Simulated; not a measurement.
# W2P4, r2SCANh: a self-consistent calculation at fixed positions

Program: an electronic-structure code (development build), plane waves with its own PAW datasets. The cell is a known structure type with other elements put in, then strained and with its atoms displaced. It was generated, and needn't be a real material.

## Input

Lengths are in Å, energies in eV and positions fractional. Keys for the starting density, mixing and convergence are left out.

```yaml
crystal:
  lattice:
    - [0.02044, 3.067045, -0.035396]
    - [4.441428, -1.505442, 0.042226]
    - [-0.763197, 1.601031, -6.189766]
  atoms:
    - { symbol: W, position: [0.83955, 0.383282, 0.708447] }
    - { symbol: W, position: [0.20692, 0.613853, 0.304584] }
    - { symbol: P, position: [0.246429, 0.276153, 0.982029] }
    - { symbol: P, position: [0.824829, 0.791008, 0.0238] }
    - { symbol: P, position: [0.559238, 0.765958, 0.609503] }
    - { symbol: P, position: [0.411153, 0.228159, 0.444568] }
kpoints:
  mp_grid: { grid: [4, 3, 2], shift: [0, 0, 0] }
magnetization:
  spin_polarized: false
scf:
  occupations: { method: fermi_dirac, width: 0.0101 }
hamiltonian:
  pseudopotentials: { kind: paw }
  xc: r2scanh
basis:
  ecutwfc: 500
```

## Result

The hybrid ran on the mesh above. Its free energy and density were then corrected to a 6×4×3 mesh, by adding the change that an r2SCAN run showed between the two meshes.

- Free energy: -23827.1923 eV per cell, -3971.1987 eV per atom (its zero depends on the PAW datasets)
- Valence electrons: 48
- k-points at the start of the run: 14
- Spin: not polarised

Electrons near each atom are the smooth valence density's integral over a sphere (radii in Å: W 1.40, P 1.39). The spheres may overlap, only waves up to 11 Å⁻¹ are summed, and the values aren't ionic charges.

| Atom | Electrons |
|---|---|
| W 1 | 13.36 |
| W 2 | 12.97 |
| P 3 | 5.30 |
| P 4 | 4.95 |
| P 5 | 5.18 |
| P 6 | 5.33 |

Long-wave Fourier components of the smooth valence density, as its integral over the cell times exp(-iG·r), in electrons:

| h k l | d, Å | Re | Im |
|---|---|---|---|
| 0 0 1 | 6.167 | -6.00 | 1.27 |
| 0 1 0 | 4.414 | -14.3 | -0.23 |
| 0 1 -1 | 3.833 | -6.05 | 0.12 |
| 0 1 1 | 3.387 | 12.4 | -0.28 |
| 0 0 2 | 3.083 | -7.16 | 0.24 |
| 1 -1 1 | 2.848 | 9.82 | -1.73 |
| 1 0 0 | 2.846 | 3.43 | -1.25 |
| 1 0 1 | 2.820 | -10.7 | 2.17 |
| 1 -1 0 | 2.768 | -8.20 | 1.94 |
| 0 1 -2 | 2.698 | 10.2 | 0.46 |
| 1 -1 2 | 2.435 | 9.22 | -1.92 |
| 1 0 -1 | 2.399 | 10.2 | -0.45 |
| 0 1 2 | 2.386 | 4.66 | -0.78 |
| 1 0 2 | 2.353 | 2.58 | -0.69 |

This state isn't known to be the ground state.
